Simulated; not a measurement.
# Ni5F, r2SCAN: a self-consistent calculation at fixed positions

Program: an electronic-structure code (development build), plane waves with its own PAW datasets. The cell is a known structure type with other elements put in, at an estimated volume. It was generated, and needn't be a real material.

## Input

Lengths are in Å, energies in eV and positions fractional. Keys for the starting density, mixing and convergence are left out.

```yaml
crystal:
  lattice:
    - [4.586652, 0.0, 0.0]
    - [-2.293326, 3.972159, 0.0]
    - [0.0, 0.0, 3.671386]
  atoms:
    - { symbol: Ni, position: [0.5, 0.0, 0.5] }
    - { symbol: Ni, position: [0.5, 0.5, 0.5] }
    - { symbol: Ni, position: [0.0, 0.5, 0.5] }
    - { symbol: Ni, position: [0.3333, 0.6667, 0.0] }
    - { symbol: Ni, position: [0.6666, 0.3333, 0.0] }
    - { symbol: F, position: [0.0, 0.0, 0.0] }
kpoints:
  mp_grid: { grid: [5, 5, 5], shift: [0.0, 0.0, 0.0] }
magnetization:
  spin_polarized: false
scf:
  occupations: { method: gaussian, width: 0.0705 }
  lower_state_search: "off"
hamiltonian:
  pseudopotentials: { kind: paw }
  xc: r2scan
basis:
  ecutwfc: 500
```

## Result

- Free energy: -30030.4066 eV per cell, -5005.0678 eV per atom (its zero depends on the PAW datasets)
- Energy extrapolated to zero smearing: -30030.3925 eV per cell
- Valence electrons: 97
- k-points at the start of the run: 27
- Spin: not polarised

Electrons near each atom are the smooth valence density's integral over a sphere (radii in Å: Ni 1.38, F 0.96). The spheres may overlap, only waves up to 11 Å⁻¹ are summed, and the values aren't ionic charges.

| Atom | Electrons |
|---|---|
| Ni 1 | 18.19 |
| Ni 2 | 18.19 |
| Ni 3 | 18.19 |
| Ni 4 | 17.98 |
| Ni 5 | 17.98 |
| F 6 | 6.61 |

Long-wave Fourier components of the smooth valence density, as its integral over the cell times exp(-iG·r), in electrons:

| h k l | d, Å | Re | Im |
|---|---|---|---|
| 0 1 0 | 3.972 | -24.1 | 0.00 |
| 1 0 0 | 3.972 | -24.1 | 0.00 |
| 1 -1 0 | 3.972 | -24.1 | 0.00 |
| 0 0 1 | 3.671 | -8.84 | 0.00 |
| 0 1 1 | 2.696 | 5.18 | 0.00 |
| 0 1 -1 | 2.696 | 5.18 | 0.00 |
| 1 0 1 | 2.696 | 5.17 | 0.00 |
| 1 0 -1 | 2.696 | 5.17 | 0.00 |
| 1 -1 1 | 2.696 | 5.17 | 0.00 |
| 1 -1 -1 | 2.696 | 5.17 | 0.00 |
| 1 1 0 | 2.293 | 16.3 | 0.01 |
| 1 -2 0 | 2.293 | 16.3 | 0.01 |
| 2 -1 0 | 2.293 | 16.3 | 0.01 |
| 0 2 0 | 1.986 | 24.9 | 0.00 |

This state isn't known to be the ground state.
